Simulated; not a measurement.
# Ni2O4H4, r2SCAN +U: a self-consistent calculation at fixed positions

Program: an electronic-structure code (development build), plane waves with its own PAW datasets. The cell is a known structure type with other elements put in, at an estimated volume. It was generated, and needn't be a real material.

## Input

Lengths are in Å, energies in eV and positions fractional. Keys for the starting density, mixing and convergence are left out.

```yaml
crystal:
  lattice:
    - [1.58631335, 2.74757221, 4.37334358]
    - [-1.58631335, 2.74757221, 0.0]
    - [1.58631335, 2.74757221, -4.37334358]
  atoms:
    - { symbol: Ni, position: [0.0, 0.0, 0.0], spin: 2.0 }
    - { symbol: Ni, position: [0.5, 0.0, 0.5], spin: 2.0 }
    - { symbol: O, position: [0.27965, 0.3334, 0.05365], spin: 0.0 }
    - { symbol: O, position: [0.77965, 0.3334, 0.55365], spin: 0.0 }
    - { symbol: O, position: [0.22035, 0.6666, 0.44635], spin: 0.0 }
    - { symbol: O, position: [0.72035, 0.6666, 0.94635], spin: 0.0 }
    - { symbol: H, position: [0.38965, 0.3334, 0.94365], spin: 0.0 }
    - { symbol: H, position: [0.88965, 0.3334, 0.44365], spin: 0.0 }
    - { symbol: H, position: [0.11035, 0.6666, 0.55635], spin: 0.0 }
    - { symbol: H, position: [0.61035, 0.6666, 0.05635], spin: 0.0 }
kpoints:
  mp_grid: { grid: [4, 7, 4], shift: [0.5, 0.0, 0.5] }
magnetization:
  spin_polarized: true
scf:
  occupations: { method: fermi_dirac }
  lower_state_search: "off"
hamiltonian:
  pseudopotentials: { kind: paw }
  xc: r2scan
  hubbard:
    projectors: all-electron-ortho-atomic
    sites: [{ species: Ni, l: d, u_eff: 5.13 }]
basis:
  ecutwfc: 500
```

## Result

- Free energy: -14027.9397 eV per cell, -1402.7940 eV per atom (its zero depends on the PAW datasets)
- Energy extrapolated to zero smearing: -14027.9397 eV per cell
- Valence electrons: 64
- k-points at the start of the run: 56
- Spin: collinear
- Total spin moment of the cell: about 4.0 μB

Electrons near each atom are the smooth valence density's integral over a sphere (radii in Å: Ni 1.38, O 0.95, H 0.66). The spheres may overlap, only waves up to 11 Å⁻¹ are summed, and the values aren't ionic charges. The spin moments are the program's own, from other spheres that don't overlap.

| Atom | Electrons | Spin moment, μB |
|---|---|---|
| Ni 1 | 17.54 | 1.77 |
| Ni 2 | 17.54 | 1.77 |
| O 3 | 5.92 | 0.04 |
| O 4 | 5.92 | 0.04 |
| O 5 | 5.92 | 0.04 |
| O 6 | 5.92 | 0.04 |
| H 7 | 1.07 | 0.00 |
| H 8 | 1.07 | 0.00 |
| H 9 | 1.07 | 0.00 |
| H 10 | 1.07 | 0.00 |

Long-wave Fourier components of the smooth valence density, as its integral over the cell times exp(-iG·r), in electrons:

| h k l | d, Å | Re | Im |
|---|---|---|---|
| 1 0 -1 | 4.373 | 31.3 | 0.00 |
| 0 1 0 | 2.748 | 16.3 | 0.00 |
| 1 0 1 | 2.748 | 16.3 | 0.00 |
| 1 1 1 | 2.748 | 16.3 | 0.00 |
| 0 0 2 | 2.326 | 36.1 | 0.00 |
| 1 1 -1 | 2.326 | 9.99 | 0.00 |
| 1 -1 -1 | 2.326 | 36.1 | 0.00 |
| 2 0 0 | 2.326 | 9.98 | 0.00 |
| 0 1 2 | 2.326 | 9.98 | 0.00 |
| 2 1 0 | 2.326 | 36.1 | 0.00 |
| 2 0 -2 | 2.187 | 10.2 | 0.00 |
| 1 0 -3 | 1.711 | 24.1 | 0.00 |
| 2 1 -2 | 1.711 | 20.7 | 0.00 |
| 2 -1 -2 | 1.711 | 24.1 | 0.00 |

This state isn't known to be the ground state.
